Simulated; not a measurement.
# Au4Bi7, a composed functional: a self-consistent calculation at fixed positions

Program: an electronic-structure code (development build), plane waves with its own PAW datasets. The cell is a known structure type with other elements put in, at an estimated volume, with no exact symmetry. It was generated, and needn't be a real material.

## Input

Lengths are in Å, energies in eV and positions fractional. Keys for the starting density, mixing and convergence are left out.

```yaml
crystal:
  lattice:
    - [8.40573696, -0.05034214, 0.04734136]
    - [-4.24646659, 7.1703529, 0.07191607]
    - [0.02628602, 0.06128418, 4.5841838]
  atoms:
    - { symbol: Au, position: [0.317201, 0.631116, 0.965898] }
    - { symbol: Au, position: [0.787025, 0.205502, 0.570944] }
    - { symbol: Au, position: [0.416298, 0.168731, 0.483004] }
    - { symbol: Au, position: [0.811868, 0.565225, 0.417291] }
    - { symbol: Bi, position: [0.218012, 0.807978, 0.491517] }
    - { symbol: Bi, position: [0.595144, 0.77815, 0.484714] }
    - { symbol: Bi, position: [0.201248, 0.412726, 0.500518] }
    - { symbol: Bi, position: [0.557326, 0.484687, 0.028834] }
    - { symbol: Bi, position: [0.88558, 0.388316, 0.022936] }
    - { symbol: Bi, position: [0.493324, 0.070716, 0.879736] }
    - { symbol: Bi, position: [0.013173, 0.964311, 0.008816] }
kpoints:
  mp_grid: { grid: [3, 3, 4], shift: [0.0, 0.0, 0.5] }
magnetization:
  spin_polarized: false
scf:
  occupations: { method: fermi_dirac }
  lower_state_search: "off"
hamiltonian:
  pseudopotentials: { kind: paw }
  xc: { exchange: r2scan, correlation: pbe }
basis:
  ecutwfc: 500
```

## Result

- Free energy: -139503.3969 eV per cell, -12682.1270 eV per atom (its zero depends on the PAW datasets)
- Energy extrapolated to zero smearing: -139503.3045 eV per cell
- Valence electrons: 181
- k-points at the start of the run: 18
- Spin: not polarised

Electrons near each atom are the smooth valence density's integral over a sphere (radii in Å: Au 1.40, Bi 1.40). The spheres may overlap, only waves up to 11 Å⁻¹ are summed, and the values aren't ionic charges.

| Atom | Electrons |
|---|---|
| Au 1 | 18.00 |
| Au 2 | 18.17 |
| Au 3 | 18.32 |
| Au 4 | 17.98 |
| Bi 5 | 12.95 |
| Bi 6 | 12.82 |
| Bi 7 | 12.87 |
| Bi 8 | 12.91 |
| Bi 9 | 13.05 |
| Bi 10 | 13.41 |
| Bi 11 | 12.67 |

Long-wave Fourier components of the smooth valence density, as its integral over the cell times exp(-iG·r), in electrons:

| h k l | d, Å | Re | Im |
|---|---|---|---|
| 1 -1 0 | 7.283 | -24.3 | -8.65 |
| 1 0 0 | 7.205 | -18.2 | 2.06 |
| 0 1 0 | 7.143 | -17.0 | -6.24 |
| 0 0 1 | 4.583 | -19.5 | 2.39 |
| 2 -1 0 | 4.202 | 8.93 | 0.80 |
| 1 -2 0 | 4.165 | 6.36 | -27.2 |
| 1 1 0 | 4.121 | 9.66 | -7.06 |
| 1 0 1 | 3.909 | 7.49 | -14.2 |
| 0 1 1 | 3.905 | 2.27 | 21.2 |
| 1 -1 -1 | 3.885 | 20.6 | 21.8 |
| 1 -1 1 | 3.873 | -2.29 | -4.72 |
| 1 0 -1 | 3.826 | -1.35 | 0.31 |
| 0 1 -1 | 3.811 | -14.6 | -5.51 |
| 2 -2 0 | 3.642 | -11.9 | -7.12 |

This state isn't known to be the ground state.
